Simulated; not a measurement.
# Ni2Sb2, PBE +U: a self-consistent calculation at fixed positions

Program: an electronic-structure code (development build), plane waves with its own PAW datasets. The cell is a known structure type with other elements put in, at an estimated volume. It was generated, and needn't be a real material.

## Input

Lengths are in Å, energies in eV and positions fractional. Keys for the starting density, mixing and convergence are left out.

```yaml
crystal:
  lattice:
    - [5.40230858, 2.70115429, 2.70115429]
    - [2.70115429, 5.40230858, 2.70115429]
    - [2.70115429, 2.70115429, 5.40230858]
  atoms:
    - { symbol: Ni, position: [0.0, 0.0, 0.0], spin: 3.0 }
    - { symbol: Ni, position: [0.5, 0.5, 0.5], spin: 3.0 }
    - { symbol: Sb, position: [0.25, 0.25, 0.25] }
    - { symbol: Sb, position: [0.75, 0.75, 0.75] }
kpoints:
  mp_grid: { grid: [6, 6, 6], shift: [0.0, 0.0, 0.0] }
magnetization:
  spin_polarized: true
scf:
  occupations: { method: fermi_dirac, width: 0.012 }
hamiltonian:
  pseudopotentials: { kind: paw }
  xc: pbe
  hubbard:
    projectors: all-electron-ortho-atomic
    sites: [{ species: Ni, l: d, u_eff: 6.69 }]
basis:
  ecutwfc: 420
```

## Result

- Free energy: -24643.1970 eV per cell, -6160.7993 eV per atom (its zero depends on the PAW datasets)
- Energy extrapolated to zero smearing: -24643.1968 eV per cell
- Valence electrons: 66
- k-points at the start of the run: 112 (the crystal's symmetry wasn't imposed)
- Spin: collinear
- Total spin moment of the cell: about 1.4 μB

Electrons near each atom are the smooth valence density's integral over a sphere (radii in Å: Ni 1.38, Sb 1.40). The spheres may overlap, only waves up to 11 Å⁻¹ are summed, and the values aren't ionic charges. The spin moments are the program's own, from other spheres that don't overlap.

| Atom | Electrons | Spin moment, μB |
|---|---|---|
| Ni 1 | 17.54 | 0.88 |
| Ni 2 | 17.54 | 0.88 |
| Sb 3 | 13.16 | -0.08 |
| Sb 4 | 13.16 | -0.08 |

Long-wave Fourier components of the smooth valence density, as its integral over the cell times exp(-iG·r), in electrons:

| h k l | d, Å | Re | Im |
|---|---|---|---|
| 1 0 1 | 3.119 | 9.49 | 0.00 |
| 2 2 2 | 3.119 | 9.50 | 0.00 |
| 0 1 1 | 3.119 | 9.49 | 0.00 |
| 1 1 0 | 3.119 | 9.48 | 0.00 |
| 1 1 2 | 2.701 | 41.9 | 0.00 |
| 2 1 1 | 2.701 | 41.8 | 0.00 |
| 1 2 1 | 2.701 | 41.8 | 0.00 |
| 3 2 3 | 1.910 | 31.4 | 0.00 |
| 0 1 -1 | 1.910 | 31.4 | 0.00 |
| 1 -1 0 | 1.910 | 31.2 | 0.00 |
| 3 3 2 | 1.910 | 31.2 | 0.00 |
| 1 0 -1 | 1.910 | 31.4 | 0.00 |
| 2 3 3 | 1.910 | 31.4 | 0.00 |
| 3 1 2 | 1.629 | 8.28 | 0.00 |

This state isn't known to be the ground state.
